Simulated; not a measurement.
# VF6Cs2Tl, a composed functional +U: a self-consistent calculation at fixed positions

Program: an electronic-structure code (development build), plane waves with its own PAW datasets. The cell is a slab in vacuum. It was generated, and needn't be a real material.

## Input

Lengths are in Å, energies in eV and positions fractional. Keys for the starting density, mixing and convergence are left out.

```yaml
crystal:
  lattice:
    - [6.500738, 0.0, 0.0]
    - [-3.310928, -5.581329, 0.0]
    - [0.0, 0.0, 13.924917]
  atoms:
    - { symbol: V, position: [0.041673, 0.964983, 0.04051] }
    - { symbol: F, position: [0.894467, 0.102403, 0.11352] }
    - { symbol: F, position: [0.500856, 0.89436, 0.338513] }
    - { symbol: F, position: [0.49882, 0.473336, 0.339126] }
    - { symbol: F, position: [0.88812, 0.676304, 0.119391] }
    - { symbol: F, position: [0.312395, 0.092266, 0.116479] }
    - { symbol: F, position: [0.084993, 0.483446, 0.337031] }
    - { symbol: Cs, position: [0.363697, 0.616986, 0.133005] }
    - { symbol: Cs, position: [0.035409, 0.959774, 0.323232] }
    - { symbol: Tl, position: [0.696803, 0.286003, 0.229303] }
kpoints:
  mp_grid: { grid: [3, 3, 1], shift: [0.5, 0.0, 0.0] }
magnetization:
  spin_polarized: true
scf:
  occupations: { method: fermi_dirac, width: 0.1377 }
hamiltonian:
  pseudopotentials: { kind: paw }
  xc: { exchange: r2scan, correlation: pbesol }
  hubbard:
    projectors: all-electron-ortho-atomic
    sites: [{ species: V, l: d, u_eff: 4.56 }]
basis:
  ecutwfc: 500
```

## Result

- Free energy: -30655.2919 eV per cell, -3065.5292 eV per atom (its zero depends on the PAW datasets)
- Energy extrapolated to zero smearing: -30655.2391 eV per cell
- Valence electrons: 86
- k-points at the start of the run: 5
- Spin: collinear
- Total spin moment of the cell: about 4.0 μB

Electrons near each atom are the smooth valence density's integral over a sphere (radii in Å: V 1.40, F 0.96, Cs 1.40, Tl 1.40). The spheres may overlap, only waves up to 11 Å⁻¹ are summed, and the values aren't ionic charges. The spin moments are the program's own, from other spheres that don't overlap.

| Atom | Electrons | Spin moment, μB |
|---|---|---|
| V 1 | 12.47 | 2.03 |
| F 2 | 6.77 | 0.01 |
| F 3 | 6.58 | 0.27 |
| F 4 | 6.59 | 0.24 |
| F 5 | 6.76 | 0.01 |
| F 6 | 6.79 | 0.02 |
| F 7 | 6.59 | 0.25 |
| Cs 8 | 6.67 | 0.00 |
| Cs 9 | 6.68 | 0.00 |
| Tl 10 | 11.05 | 0.11 |

Eigenvalues of the Hubbard occupation matrices (spin up; spin down):

- V 1 3d: 0.10 0.11 0.96 0.99 0.99; 0.03 0.04 0.04 0.08 0.09

Long-wave Fourier components of the smooth valence density, as its integral over the cell times exp(-iG·r), in electrons:

| h k l | d, Å | Re | Im |
|---|---|---|---|
| 0 0 1 | 13.925 | 19.8 | -61.4 |
| 0 0 2 | 6.963 | -12.8 | -11.9 |
| 1 -1 0 | 5.644 | 6.75 | -6.72 |
| 1 0 0 | 5.591 | 9.21 | -0.17 |
| 0 1 0 | 5.581 | 9.56 | -1.44 |
| 1 -1 1 | 5.231 | 7.85 | -6.94 |
| 1 -1 -1 | 5.231 | 14.2 | -10.6 |
| 1 0 1 | 5.188 | 17.1 | -0.77 |
| 1 0 -1 | 5.188 | 11.4 | 0.09 |
| 0 1 1 | 5.181 | 10.5 | -0.34 |
| 0 1 -1 | 5.181 | 18.3 | 1.04 |
| 0 0 3 | 4.642 | 12.8 | -18.4 |
| 1 -1 2 | 4.384 | 5.84 | -8.03 |
| 1 -1 -2 | 4.384 | 23.8 | 4.70 |

This state isn't known to be the ground state.
